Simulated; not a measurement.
# RbCoF4, a composed functional +U: a self-consistent calculation at fixed positions

Program: an electronic-structure code (development build), plane waves with its own PAW datasets. The cell is a known structure type with other elements put in, at an estimated volume. It was generated, and needn't be a real material.

## Input

Lengths are in Å, energies in eV and positions fractional. Keys for the starting density, mixing and convergence are left out.

```yaml
crystal:
  lattice:
    - [3.75141345, 0.0, 0.0]
    - [0.0, 3.75141345, 0.0]
    - [0.0, 0.0, 6.61952963]
  atoms:
    - { symbol: Rb, position: [0.0, 0.0, 0.0] }
    - { symbol: Co, position: [0.5, 0.5, 0.5] }
    - { symbol: F, position: [0.5, 0.0, 0.5] }
    - { symbol: F, position: [0.0, 0.5, 0.5] }
    - { symbol: F, position: [0.5, 0.5, 0.215] }
    - { symbol: F, position: [0.5, 0.5, 0.785] }
kpoints:
  mp_grid: { grid: [5, 5, 3], shift: [0.0, 0.0, 0.0] }
magnetization:
  spin_polarized: false
scf:
  occupations: { method: fermi_dirac }
  lower_state_search: "off"
hamiltonian:
  pseudopotentials: { kind: paw }
  xc: { exchange: r2scan, correlation: pbesol }
  hubbard:
    projectors: all-electron-ortho-atomic
    sites: [{ species: Co, l: d, u_eff: 3.65 }]
basis:
  ecutwfc: 500
```

## Result

- Free energy: -11667.4912 eV per cell, -1944.5819 eV per atom (its zero depends on the PAW datasets)
- Energy extrapolated to zero smearing: -11667.4912 eV per cell
- Valence electrons: 54
- k-points at the start of the run: 12
- Spin: not polarised

Electrons near each atom are the smooth valence density's integral over a sphere (radii in Å: Rb 1.40, Co 1.39, F 0.96). The spheres may overlap, only waves up to 11 Å⁻¹ are summed, and the values aren't ionic charges.

| Atom | Electrons |
|---|---|
| Rb 1 | 7.45 |
| Co 2 | 17.50 |
| F 3 | 6.79 |
| F 4 | 6.79 |
| F 5 | 6.73 |
| F 6 | 6.73 |

Eigenvalues of the Hubbard occupation matrices (for one spin):

- Co 2 3d: 0.19 0.27 1.00 1.00 1.00

Long-wave Fourier components of the smooth valence density, as its integral over the cell times exp(-iG·r), in electrons:

| h k l | d, Å | Re | Im |
|---|---|---|---|
| 0 0 1 | 6.620 | -18.6 | 0.00 |
| 0 1 0 | 3.751 | -20.3 | 0.00 |
| 1 0 0 | 3.751 | -20.3 | 0.00 |
| 0 0 2 | 3.310 | 18.4 | 0.00 |
| 0 1 1 | 3.264 | 14.8 | 0.00 |
| 0 1 -1 | 3.264 | 14.8 | 0.00 |
| 1 0 1 | 3.264 | 14.8 | 0.00 |
| 1 0 -1 | 3.264 | 14.8 | 0.00 |
| 1 1 0 | 2.653 | 15.0 | 0.00 |
| 1 -1 0 | 2.653 | 15.0 | 0.00 |
| 0 1 2 | 2.482 | 0.99 | 0.00 |
| 0 1 -2 | 2.482 | 0.99 | 0.00 |
| 1 0 2 | 2.482 | 0.99 | 0.00 |
| 1 0 -2 | 2.482 | 0.99 | 0.00 |

This state isn't known to be the ground state.
